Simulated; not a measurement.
# PtPd2Cl6, PBE: a self-consistent calculation at fixed positions

Program: an electronic-structure code (development build), plane waves with its own PAW datasets. The cell is a known structure type with other elements put in, then strained and with its atoms displaced. It was generated, and needn't be a real material.

## Input

Lengths are in Å, energies in eV and positions fractional. Keys for the starting density, mixing and convergence are left out.

```yaml
crystal:
  lattice:
    - [-0.208015, 4.228285, 4.637159]
    - [4.563789, -0.26696, 4.696104]
    - [4.482194, 4.205635, -0.185364]
  atoms:
    - { symbol: Pt, position: [0.000515, 0.983545, 0.033062] }
    - { symbol: Pd, position: [0.251334, 0.253717, 0.220003] }
    - { symbol: Pd, position: [0.782753, 0.750653, 0.746987] }
    - { symbol: Cl, position: [0.760224, 0.289747, 0.266923] }
    - { symbol: Cl, position: [0.245723, 0.713246, 0.285995] }
    - { symbol: Cl, position: [0.216709, 0.772235, 0.780192] }
    - { symbol: Cl, position: [0.74803, 0.236632, 0.759624] }
    - { symbol: Cl, position: [0.237203, 0.234125, 0.759444] }
    - { symbol: Cl, position: [0.729733, 0.786116, 0.259495] }
kpoints:
  mp_grid: { grid: [4, 4, 4], shift: [0.5, 0.5, 0.5] }
magnetization:
  spin_polarized: false
scf:
  occupations: { method: fermi_dirac }
  lower_state_search: "off"
hamiltonian:
  pseudopotentials: { kind: paw }
  xc: pbe
basis:
  ecutwfc: 420
```

## Result

- Free energy: -32944.2124 eV per cell, -3660.4680 eV per atom (its zero depends on the PAW datasets)
- Energy extrapolated to zero smearing: -32943.9936 eV per cell
- Valence electrons: 96
- k-points at the start of the run: 32
- Spin: not polarised

Electrons near each atom are the smooth valence density's integral over a sphere (radii in Å: Pt 1.40, Pd 1.40, Cl 1.28). The spheres may overlap, only waves up to 11 Å⁻¹ are summed, and the values aren't ionic charges.

| Atom | Electrons |
|---|---|
| Pt 1 | 17.47 |
| Pd 2 | 16.74 |
| Pd 3 | 16.74 |
| Cl 4 | 6.13 |
| Cl 5 | 6.33 |
| Cl 6 | 6.34 |
| Cl 7 | 6.25 |
| Cl 8 | 6.19 |
| Cl 9 | 6.26 |

Long-wave Fourier components of the smooth valence density, as its integral over the cell times exp(-iG·r), in electrons:

| h k l | d, Å | Re | Im |
|---|---|---|---|
| 0 1 0 | 5.441 | 15.1 | 1.37 |
| 1 0 0 | 5.338 | 19.4 | -0.24 |
| 0 0 1 | 5.293 | 16.8 | -2.74 |
| 1 1 1 | 5.018 | 9.24 | -1.10 |
| 1 1 0 | 4.753 | -5.02 | 5.17 |
| 0 1 1 | 4.618 | -4.47 | -1.71 |
| 1 0 1 | 4.339 | -5.02 | -1.86 |
| 1 0 -1 | 3.362 | 28.3 | -4.65 |
| 0 1 -1 | 3.296 | 28.1 | -2.01 |
| 1 -1 0 | 3.271 | 28.1 | -3.27 |
| 1 2 1 | 3.264 | 29.2 | 4.72 |
| 2 1 1 | 3.120 | 26.1 | -6.45 |
| 1 1 2 | 3.063 | 26.4 | 1.75 |
| 1 1 -1 | 2.884 | 9.59 | 2.75 |

This state isn't known to be the ground state.
